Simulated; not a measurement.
# SmMnGa3, a composed functional +U: a self-consistent calculation at fixed positions

Program: an electronic-structure code (development build), plane waves with its own PAW datasets. The cell is a known structure type with other elements put in, then strained and with its atoms displaced. It was generated, and needn't be a real material.

## Input

Lengths are in Å, energies in eV and positions fractional. Keys for the starting density, mixing and convergence are left out.

```yaml
crystal:
  lattice:
    - [0.085473, 4.277188, 0.048579]
    - [4.117514, 0.085473, -0.084121]
    - [2.20864, 2.119455, -5.159049]
  atoms:
    - { symbol: Sm, position: [0.100265, 0.127931, 0.700433] }
    - { symbol: Mn, position: [0.526387, 0.506316, 0.931102] }
    - { symbol: Ga, position: [0.879331, 0.457559, 0.230755] }
    - { symbol: Ga, position: [0.419715, 0.883378, 0.22094] }
    - { symbol: Ga, position: [0.797479, 0.714827, 0.503507] }
kpoints:
  mp_grid: { grid: [5, 5, 4], shift: [0.0, 0.0, 0.0] }
magnetization:
  spin_polarized: false
scf:
  occupations: { method: fermi_dirac, width: 0.0171 }
hamiltonian:
  pseudopotentials: { kind: paw }
  xc: { exchange: slater, correlation: pbe }
  hubbard:
    projectors: all-electron-ortho-atomic
    sites: [{ species: Sm, l: f, u_eff: 3.22 }]
basis:
  ecutwfc: 420
```

## Result

- Free energy: -22803.0838 eV per cell, -4560.6168 eV per atom (its zero depends on the PAW datasets)
- Energy extrapolated to zero smearing: -22803.0805 eV per cell
- Valence electrons: 70
- k-points at the start of the run: 51
- Spin: not polarised

Electrons near each atom are the smooth valence density's integral over a sphere (radii in Å: Sm 1.40, Mn 1.40, Ga 1.40). The spheres may overlap, only waves up to 11 Å⁻¹ are summed, and the values aren't ionic charges.

| Atom | Electrons |
|---|---|
| Sm 1 | 13.75 |
| Mn 2 | 14.60 |
| Ga 3 | 12.27 |
| Ga 4 | 12.23 |
| Ga 5 | 12.64 |

Eigenvalues of the Hubbard occupation matrices (for one spin):

- Sm 1 4f: 0.01 0.01 0.01 0.01 0.89 0.91 0.94

Long-wave Fourier components of the smooth valence density, as its integral over the cell times exp(-iG·r), in electrons:

| h k l | d, Å | Re | Im |
|---|---|---|---|
| 0 0 1 | 5.137 | 0.19 | -4.48 |
| 1 0 0 | 3.981 | -1.55 | 7.65 |
| 1 0 1 | 3.912 | -10.1 | -1.28 |
| 0 1 1 | 3.874 | 0.33 | -1.97 |
| 0 1 0 | 3.764 | -8.97 | 6.91 |
| 1 1 1 | 3.026 | 9.78 | 10.4 |
| 1 -1 0 | 2.904 | 9.47 | -6.53 |
| 1 0 -1 | 2.705 | -18.9 | -8.57 |
| 0 1 2 | 2.688 | -12.0 | -0.78 |
| 1 0 2 | 2.641 | -11.1 | 1.24 |
| 1 1 2 | 2.623 | -3.75 | 28.5 |
| 1 1 0 | 2.592 | -5.23 | -23.5 |
| 1 -1 -1 | 2.579 | -0.72 | -23.5 |
| 0 1 -1 | 2.579 | -15.9 | -8.18 |

This state isn't known to be the ground state.
